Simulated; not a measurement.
# P2Tm2K2, a composed functional: a self-consistent calculation at fixed positions

Program: an electronic-structure code (development build), plane waves with its own PAW datasets. The cell is a known structure type with other elements put in, at an estimated volume. It was generated, and needn't be a real material.

## Input

Lengths are in Å, energies in eV and positions fractional. Keys for the starting density, mixing and convergence are left out.

```yaml
crystal:
  lattice:
    - [2.20053757, 3.81144248, 0.0]
    - [-2.20053757, 3.81144248, 0.0]
    - [0.0, 0.0, 9.74370418]
  atoms:
    - { symbol: P, position: [0.3333, 0.3334, 0.25] }
    - { symbol: P, position: [0.6666, 0.6667, 0.75] }
    - { symbol: Tm, position: [0.3333, 0.3334, 0.75] }
    - { symbol: Tm, position: [0.6666, 0.6667, 0.25] }
    - { symbol: K, position: [0.0, 0.0, 0.0] }
    - { symbol: K, position: [0.0, 0.0, 0.5] }
kpoints:
  mp_grid: { grid: [5, 5, 2], shift: [0.0, 0.0, 0.5] }
magnetization:
  spin_polarized: false
scf:
  occupations: { method: fermi_dirac }
  lower_state_search: standard
hamiltonian:
  pseudopotentials: { kind: paw }
  xc: { exchange: r2scan, correlation: pbe }
basis:
  ecutwfc: 500
```

## Result

- Free energy: -30446.4967 eV per cell, -5074.4161 eV per atom (its zero depends on the PAW datasets)
- Energy extrapolated to zero smearing: -30446.1914 eV per cell
- Valence electrons: 74
- k-points at the start of the run: 25 (the crystal's symmetry wasn't imposed)
- Spin: not polarised

Electrons near each atom are the smooth valence density's integral over a sphere (radii in Å: P 1.39, Tm 1.40, K 1.40). The spheres may overlap, only waves up to 11 Å⁻¹ are summed, and the values aren't ionic charges.

| Atom | Electrons |
|---|---|
| P 1 | 4.81 |
| P 2 | 4.81 |
| Tm 3 | 21.14 |
| Tm 4 | 21.14 |
| K 5 | 7.87 |
| K 6 | 7.87 |

Long-wave Fourier components of the smooth valence density, as its integral over the cell times exp(-iG·r), in electrons:

| h k l | d, Å | Re | Im |
|---|---|---|---|
| 0 0 2 | 4.872 | -32.6 | 0.00 |
| 0 1 0 | 3.811 | -8.49 | 0.01 |
| 1 0 0 | 3.811 | -8.49 | -0.01 |
| 1 1 0 | 3.811 | -8.48 | 0.00 |
| 0 1 1 | 3.550 | 25.2 | -0.01 |
| 0 1 -1 | 3.550 | -25.2 | 0.01 |
| 1 0 1 | 3.550 | 25.2 | 0.01 |
| 1 0 -1 | 3.550 | -25.2 | -0.01 |
| 1 1 1 | 3.550 | -25.2 | 0.00 |
| 1 1 -1 | 3.550 | 25.2 | 0.00 |
| 0 1 2 | 3.002 | 27.8 | -0.01 |
| 0 1 -2 | 3.002 | 27.8 | -0.01 |
| 1 0 2 | 3.002 | 27.8 | 0.01 |
| 1 0 -2 | 3.002 | 27.8 | 0.01 |

This state isn't known to be the ground state.
